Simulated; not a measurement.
# Pb2S2Te, PBE: a self-consistent calculation at fixed positions

Program: an electronic-structure code (development build), plane waves with its own PAW datasets. The cell is a known structure type with other elements put in, then strained and with its atoms displaced. It was generated, and needn't be a real material.

## Input

Lengths are in Å, energies in eV and positions fractional. Keys for the starting density, mixing and convergence are left out.

```yaml
crystal:
  lattice:
    - [4.210682, 0.044112, -0.014345]
    - [-2.067139, 3.617669, 0.037875]
    - [-2.125915, 1.2735, 9.726286]
  atoms:
    - { symbol: Pb, position: [0.399351, 0.595425, 0.224419] }
    - { symbol: Pb, position: [0.6517, 0.298007, 0.847926] }
    - { symbol: S, position: [0.321536, 0.828105, 0.671178] }
    - { symbol: S, position: [0.821328, 0.233664, 0.336498] }
    - { symbol: Te, position: [0.973941, 0.938408, 0.013913] }
kpoints:
  mp_grid: { grid: [5, 5, 2], shift: [0.0, 0.0, 0.5] }
magnetization:
  spin_polarized: false
scf:
  occupations: { method: fermi_dirac }
  lower_state_search: "off"
hamiltonian:
  pseudopotentials: { kind: paw }
  xc: pbe
basis:
  ecutwfc: 420
```

## Result

- Free energy: -32595.8840 eV per cell, -6519.1768 eV per atom (its zero depends on the PAW datasets)
- Energy extrapolated to zero smearing: -32595.8320 eV per cell
- Valence electrons: 56
- k-points at the start of the run: 25
- Spin: not polarised

Electrons near each atom are the smooth valence density's integral over a sphere (radii in Å: Pb 1.40, S 1.32, Te 1.40). The spheres may overlap, only waves up to 11 Å⁻¹ are summed, and the values aren't ionic charges.

| Atom | Electrons |
|---|---|
| Pb 1 | 12.02 |
| Pb 2 | 12.03 |
| S 3 | 5.05 |
| S 4 | 5.25 |
| Te 5 | 14.27 |

Long-wave Fourier components of the smooth valence density, as its integral over the cell times exp(-iG·r), in electrons:

| h k l | d, Å | Re | Im |
|---|---|---|---|
| 0 0 1 | 9.708 | 19.0 | -3.35 |
| 0 0 2 | 4.854 | -5.49 | 4.54 |
| 1 0 0 | 3.650 | -1.46 | 3.86 |
| 0 1 0 | 3.603 | 2.17 | 0.27 |
| 1 -1 -1 | 3.590 | -4.23 | 2.65 |
| 1 0 -1 | 3.564 | 11.8 | 5.48 |
| 0 1 1 | 3.544 | 12.7 | 5.58 |
| 1 -1 0 | 3.493 | 1.96 | 0.54 |
| 1 0 1 | 3.286 | 0.84 | 4.00 |
| 1 -1 -2 | 3.254 | 4.98 | -0.99 |
| 0 0 3 | 3.236 | 3.91 | 6.31 |
| 0 1 -1 | 3.233 | -0.22 | -4.37 |
| 0 1 2 | 3.110 | 28.2 | -0.72 |
| 1 0 -2 | 3.106 | 28.2 | 5.78 |

This state isn't known to be the ground state.
